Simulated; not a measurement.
# Pr3NAg, a composed functional: a self-consistent calculation at fixed positions

Program: an electronic-structure code (development build), plane waves with its own PAW datasets. The cell is a known structure type with other elements put in, then strained and with its atoms displaced. It was generated, and needn't be a real material.

## Input

Lengths are in Å, energies in eV and positions fractional. Keys for the starting density, mixing and convergence are left out.

```yaml
crystal:
  lattice:
    - [4.804014, -0.054164, 0.014514]
    - [-0.054164, 4.805143, 0.098491]
    - [0.014514, 0.098491, 4.802749]
  atoms:
    - { symbol: Pr, position: [0.495367, 0.494663, 0.999206] }
    - { symbol: Pr, position: [0.007025, 0.498063, 0.501242] }
    - { symbol: Pr, position: [0.499329, 0.996271, 0.497852] }
    - { symbol: "N", position: [0.508347, 0.503668, 0.500274] }
    - { symbol: Ag, position: [0.009212, 0.995685, 0.992727] }
kpoints:
  mp_grid: { grid: [4, 4, 4], shift: [0.5, 0.5, 0.0] }
magnetization:
  spin_polarized: false
scf:
  occupations: { method: fermi_dirac, width: 0.1421 }
  lower_state_search: "off"
hamiltonian:
  pseudopotentials: { kind: paw }
  xc: { exchange: { slater: 0.54, b88: 0.46 }, correlation: pbe }
basis:
  ecutwfc: 420
```

## Result

- Free energy: -28311.7760 eV per cell, -5662.3552 eV per atom (its zero depends on the PAW datasets)
- Energy extrapolated to zero smearing: -28310.8632 eV per cell
- Valence electrons: 63
- k-points at the start of the run: 32
- Spin: not polarised

Electrons near each atom are the smooth valence density's integral over a sphere (radii in Å: Pr 1.40, N 1.02, Ag 1.40). The spheres may overlap, only waves up to 11 Å⁻¹ are summed, and the values aren't ionic charges.

| Atom | Electrons |
|---|---|
| Pr 1 | 10.57 |
| Pr 2 | 10.57 |
| Pr 3 | 10.57 |
| N 4 | 4.88 |
| Ag 5 | 18.04 |

Long-wave Fourier components of the smooth valence density, as its integral over the cell times exp(-iG·r), in electrons:

| h k l | d, Å | Re | Im |
|---|---|---|---|
| 1 0 0 | 4.803 | 2.62 | -1.41 |
| 0 1 0 | 4.801 | 2.65 | 0.34 |
| 0 0 1 | 4.800 | 2.64 | 0.74 |
| 0 1 1 | 3.466 | 10.9 | 0.44 |
| 1 -1 0 | 3.435 | 10.9 | -0.81 |
| 1 0 1 | 3.406 | 10.9 | -0.13 |
| 1 0 -1 | 3.384 | 10.9 | -1.58 |
| 1 1 0 | 3.358 | 10.9 | -0.27 |
| 0 1 -1 | 3.327 | 10.9 | -0.45 |
| 1 -1 -1 | 2.826 | 23.9 | -1.94 |
| 1 1 1 | 2.796 | 23.6 | 0.76 |
| 1 -1 1 | 2.761 | 23.3 | -0.71 |
| 1 1 -1 | 2.709 | 22.7 | -0.44 |
| 2 0 0 | 2.401 | 24.3 | -1.55 |

This state isn't known to be the ground state.
